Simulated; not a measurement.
# Ba2Zr4S4, PBE: a self-consistent calculation at fixed positions

Program: an electronic-structure code (development build), plane waves with its own PAW datasets. The cell is a known structure type with other elements put in, at an estimated volume. It was generated, and needn't be a real material.

## Input

Lengths are in Å, energies in eV and positions fractional. Keys for the starting density, mixing and convergence are left out.

```yaml
crystal:
  lattice:
    - [0.0, 6.408227, 0.0]
    - [6.408227, 0.0, 0.0]
    - [3.204113, 3.204113, -6.412118]
  atoms:
    - { symbol: Ba, position: [0.375, 0.625, 0.75] }
    - { symbol: Ba, position: [0.625, 0.375, 0.25] }
    - { symbol: Zr, position: [0.0, 0.5, 0.5] }
    - { symbol: Zr, position: [0.5, 0.0, 0.0] }
    - { symbol: Zr, position: [0.0, 0.0, 0.5] }
    - { symbol: Zr, position: [0.0, 0.0, 0.0] }
    - { symbol: S, position: [0.1303, 0.3803, 0.2394] }
    - { symbol: S, position: [0.3803, 0.1303, 0.7394] }
    - { symbol: S, position: [0.8697, 0.6197, 0.7606] }
    - { symbol: S, position: [0.6197, 0.8697, 0.2606] }
kpoints:
  mp_grid: { grid: [3, 3, 3], shift: [0.0, 0.0, 0.0] }
magnetization:
  spin_polarized: false
scf:
  occupations: { method: fermi_dirac, width: 0.074 }
  lower_state_search: "off"
hamiltonian:
  pseudopotentials: { kind: paw }
  xc: pbe
total_charge: 2
basis:
  ecutwfc: 420
```

## Result

- Free energy: -32267.6501 eV per cell, -3226.7650 eV per atom (its zero depends on the PAW datasets)
- Energy extrapolated to zero smearing: -32267.4830 eV per cell
- Valence electrons: 90
- k-points at the start of the run: 6
- Spin: not polarised

Electrons near each atom are the smooth valence density's integral over a sphere (radii in Å: Ba 1.40, Zr 1.40, S 1.32). The spheres may overlap, only waves up to 11 Å⁻¹ are summed, and the values aren't ionic charges.

| Atom | Electrons |
|---|---|
| Ba 1 | 7.35 |
| Ba 2 | 7.35 |
| Zr 3 | 10.09 |
| Zr 4 | 10.09 |
| Zr 5 | 10.09 |
| Zr 6 | 10.09 |
| S 7 | 5.57 |
| S 8 | 5.57 |
| S 9 | 5.57 |
| S 10 | 5.57 |

Long-wave Fourier components of the smooth valence density, as its integral over the cell times exp(-iG·r), in electrons:

| h k l | d, Å | Re | Im |
|---|---|---|---|
| 0 1 0 | 5.732 | 8.68 | 0.00 |
| 0 1 1 | 5.732 | 8.68 | 0.00 |
| 1 0 0 | 5.732 | 8.68 | 0.00 |
| 1 0 1 | 5.732 | -8.68 | 0.00 |
| 1 1 0 | 3.700 | -4.69 | 0.00 |
| 1 1 2 | 3.700 | 4.69 | 0.00 |
| 1 -1 1 | 3.700 | 4.69 | 0.00 |
| 1 -1 -1 | 3.700 | -4.69 | 0.00 |
| 0 1 -1 | 3.556 | 19.5 | 0.00 |
| 1 0 -1 | 3.556 | -19.5 | 0.00 |
| 0 1 2 | 3.556 | 19.5 | 0.00 |
| 1 0 2 | 3.556 | 19.5 | 0.00 |
| 0 0 2 | 3.206 | 5.54 | 0.00 |
| 0 2 1 | 3.204 | 20.2 | 0.00 |

This state isn't known to be the ground state.
